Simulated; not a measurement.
# O2Cl2Ti2, BLYP +U with spin-orbit coupling: a self-consistent calculation at fixed positions

Program: an electronic-structure code (development build), plane waves with its own PAW datasets. The cell matches entry 1534961 of the Crystallography Open Database, at 1.003 times its volume per atom.

## Input

Lengths are in Å, energies in eV and positions fractional. Keys for the starting density, mixing and convergence are left out.

```yaml
crystal:
  lattice:
    - [3.789958, 0.0, 0.0]
    - [0.0, 3.364514, 0.0]
    - [0.0, 0.0, 8.053411]
  atoms:
    - { symbol: O, position: [0.75, 0.75, 0.9446] }
    - { symbol: O, position: [0.25, 0.25, 0.0554] }
    - { symbol: Cl, position: [0.25, 0.25, 0.66804] }
    - { symbol: Cl, position: [0.75, 0.75, 0.33196] }
    - { symbol: Ti, position: [0.25, 0.75, 0.88068], spin: 1, spin_axis: [0.0, 0.0, 1.0] }
    - { symbol: Ti, position: [0.75, 0.25, 0.11932], spin: 1, spin_axis: [0.0, 0.0, 1.0] }
kpoints:
  mp_grid: { grid: [5, 5, 3], shift: [0.0, 0.5, 0.0] }
magnetization:
  noncollinear: true
  spin_orbit: true
scf:
  occupations: { method: fermi_dirac }
hamiltonian:
  pseudopotentials: { kind: paw_fr }
  xc: blyp
  hubbard:
    projectors: all-electron-ortho-atomic
    sites: [{ species: Ti, l: d, u_eff: 6.0 }]
basis:
  ecutwfc: 420
```

## Result

- Free energy: -8322.2271 eV per cell, -1387.0379 eV per atom (its zero depends on the PAW datasets)
- Energy extrapolated to zero smearing: -8322.2271 eV per cell
- Valence electrons: 50
- k-points at the start of the run: 18
- Spin: spinor wavefunctions
- Total spin moment of the cell: about (0.0, 0.0, 2.0) μB

Electrons near each atom are the smooth valence density's integral over a sphere (radii in Å: O 0.95, Cl 1.28, Ti 1.40). The spheres may overlap, only waves up to 11 Å⁻¹ are summed, and the values aren't ionic charges. The spin moments are the program's own, under a smooth weight round each atom that overlaps its neighbours', so an atom can show some of a neighbour's spin and they needn't add up to the total.

| Atom | Electrons | Spin moment (x, y, z), μB |
|---|---|---|
| O 1 | 5.85 | 0.00, 0.00, 0.10 |
| O 2 | 5.85 | 0.00, 0.00, 0.10 |
| Cl 3 | 6.32 | 0.00, 0.00, 0.03 |
| Cl 4 | 6.32 | 0.00, 0.00, 0.03 |
| Ti 5 | 11.20 | 0.00, 0.00, 0.82 |
| Ti 6 | 11.20 | 0.00, 0.00, 0.82 |

Eigenvalues of the Hubbard occupation matrices (spin and orbital together):

- Ti 5 3d: 0.05 0.08 0.09 0.09 0.10 0.18 0.19 0.21 0.24 0.99
- Ti 6 3d: 0.05 0.08 0.09 0.09 0.10 0.18 0.19 0.21 0.24 0.99

Long-wave Fourier components of the smooth valence density, as its integral over the cell times exp(-iG·r), in electrons:

| h k l | d, Å | Re | Im |
|---|---|---|---|
| 0 0 1 | 8.053 | 20.5 | 0.00 |
| 0 0 2 | 4.027 | 4.25 | 0.00 |
| 1 0 1 | 3.429 | 14.7 | 0.00 |
| 1 0 -1 | 3.429 | -14.7 | 0.00 |
| 0 1 1 | 3.104 | -6.60 | 0.00 |
| 0 1 -1 | 3.104 | 6.60 | 0.00 |
| 1 0 2 | 2.760 | 2.70 | 0.00 |
| 1 0 -2 | 2.760 | -2.70 | 0.00 |
| 0 0 3 | 2.684 | 2.04 | 0.00 |
| 0 1 2 | 2.582 | -22.5 | 0.00 |
| 0 1 -2 | 2.582 | 22.5 | 0.00 |
| 1 1 0 | 2.516 | -0.80 | 0.00 |
| 1 -1 0 | 2.516 | 0.80 | 0.00 |
| 1 1 1 | 2.402 | 3.77 | 0.00 |

This state isn't known to be the ground state.
